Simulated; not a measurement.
# Be6Pd6, a composed functional +U: a self-consistent calculation at fixed positions

Program: an electronic-structure code (development build), plane waves with its own PAW datasets. The cell is a slab in vacuum. It was generated, and needn't be a real material.

## Input

Lengths are in Å, energies in eV and positions fractional. Keys for the starting density, mixing and convergence are left out.

```yaml
crystal:
  lattice:
    - [2.759338, 0.0, 0.0]
    - [-0.004293, -2.79151, 0.0]
    - [0.0, 0.0, 32.58427236]
  atoms:
    - { symbol: Be, position: [0.989964, 0.999537, 0.30442504] }
    - { symbol: Be, position: [0.007631, 0.988928, 0.39275086] }
    - { symbol: Be, position: [0.049655, 0.959211, 0.48038136] }
    - { symbol: Be, position: [0.079472, 0.979889, 0.56666755] }
    - { symbol: Be, position: [0.029016, 0.986533, 0.65123783] }
    - { symbol: Be, position: [0.016102, 0.97203, 0.73913795] }
    - { symbol: Pd, position: [0.442568, 0.483733, 0.26086205] }
    - { symbol: Pd, position: [0.461069, 0.524499, 0.34820514] }
    - { symbol: Pd, position: [0.460463, 0.503871, 0.43895996] }
    - { symbol: Pd, position: [0.519202, 0.466221, 0.52158642] }
    - { symbol: Pd, position: [0.572678, 0.495147, 0.60956149] }
    - { symbol: Pd, position: [0.523528, 0.487415, 0.69740521] }
kpoints:
  mp_grid: { grid: [6, 6, 1], shift: [0.0, 0.0, 0.0] }
magnetization:
  spin_polarized: false
scf:
  occupations: { method: fermi_dirac, width: 0.0413 }
  lower_state_search: "off"
hamiltonian:
  pseudopotentials: { kind: paw }
  xc: { exchange: { rpw86: 0.49, pbe: 0.51 }, correlation: pbe }
  hubbard:
    projectors: all-electron-ortho-atomic
    sites: [{ species: Pd, l: d, u_eff: 1.61 }]
efield:
  axis: 3
  dipole_correction: true
basis:
  ecutwfc: 420
```

## Result

- Free energy: -42533.8144 eV per cell, -3544.4845 eV per atom (its zero depends on the PAW datasets)
- Energy extrapolated to zero smearing: -42533.8006 eV per cell
- Valence electrons: 120
- k-points at the start of the run: 20
- Spin: not polarised

Electrons near each atom are the smooth valence density's integral over a sphere (radii in Å: Be 1.31, Pd 1.40). The spheres may overlap, only waves up to 11 Å⁻¹ are summed, and the values aren't ionic charges.

| Atom | Electrons |
|---|---|
| Be 1 | 2.21 |
| Be 2 | 2.15 |
| Be 3 | 2.49 |
| Be 4 | 2.24 |
| Be 5 | 2.24 |
| Be 6 | 1.76 |
| Pd 7 | 17.35 |
| Pd 8 | 17.62 |
| Pd 9 | 17.67 |
| Pd 10 | 17.69 |
| Pd 11 | 17.68 |
| Pd 12 | 17.60 |

Eigenvalues of the Hubbard occupation matrices (for one spin):

- Pd 7 4d: 0.95 0.96 0.97 0.97 0.97
- Pd 8 4d: 0.95 0.96 0.97 0.97 0.97
- Pd 9 4d: 0.95 0.96 0.97 0.97 0.97
- Pd 10 4d: 0.96 0.96 0.97 0.97 0.97
- Pd 11 4d: 0.96 0.96 0.97 0.97 0.97
- Pd 12 4d: 0.95 0.96 0.96 0.97 0.97

Long-wave Fourier components of the smooth valence density, as its integral over the cell times exp(-iG·r), in electrons:

| h k l | d, Å | Re | Im |
|---|---|---|---|
| 0 0 1 | 32.584 | -72.9 | -7.40 |
| 0 0 2 | 16.292 | -4.59 | -1.55 |
| 0 0 3 | 10.861 | 22.1 | 8.12 |
| 0 0 4 | 8.146 | 7.08 | 2.76 |
| 0 0 5 | 6.517 | -15.3 | -9.45 |
| 0 0 6 | 5.431 | -3.52 | -2.61 |
| 0 0 7 | 4.655 | 7.91 | 7.33 |
| 0 0 8 | 4.073 | 5.75 | 11.0 |
| 0 0 9 | 3.620 | -6.86 | -17.3 |
| 0 0 10 | 3.258 | -6.38 | -17.6 |
| 0 0 11 | 2.962 | 9.65 | 58.5 |
| 0 1 0 | 2.792 | -62.7 | -2.32 |
| 0 1 1 | 2.781 | 39.6 | 6.57 |
| 0 1 -1 | 2.781 | 36.4 | -3.74 |

This state isn't known to be the ground state.
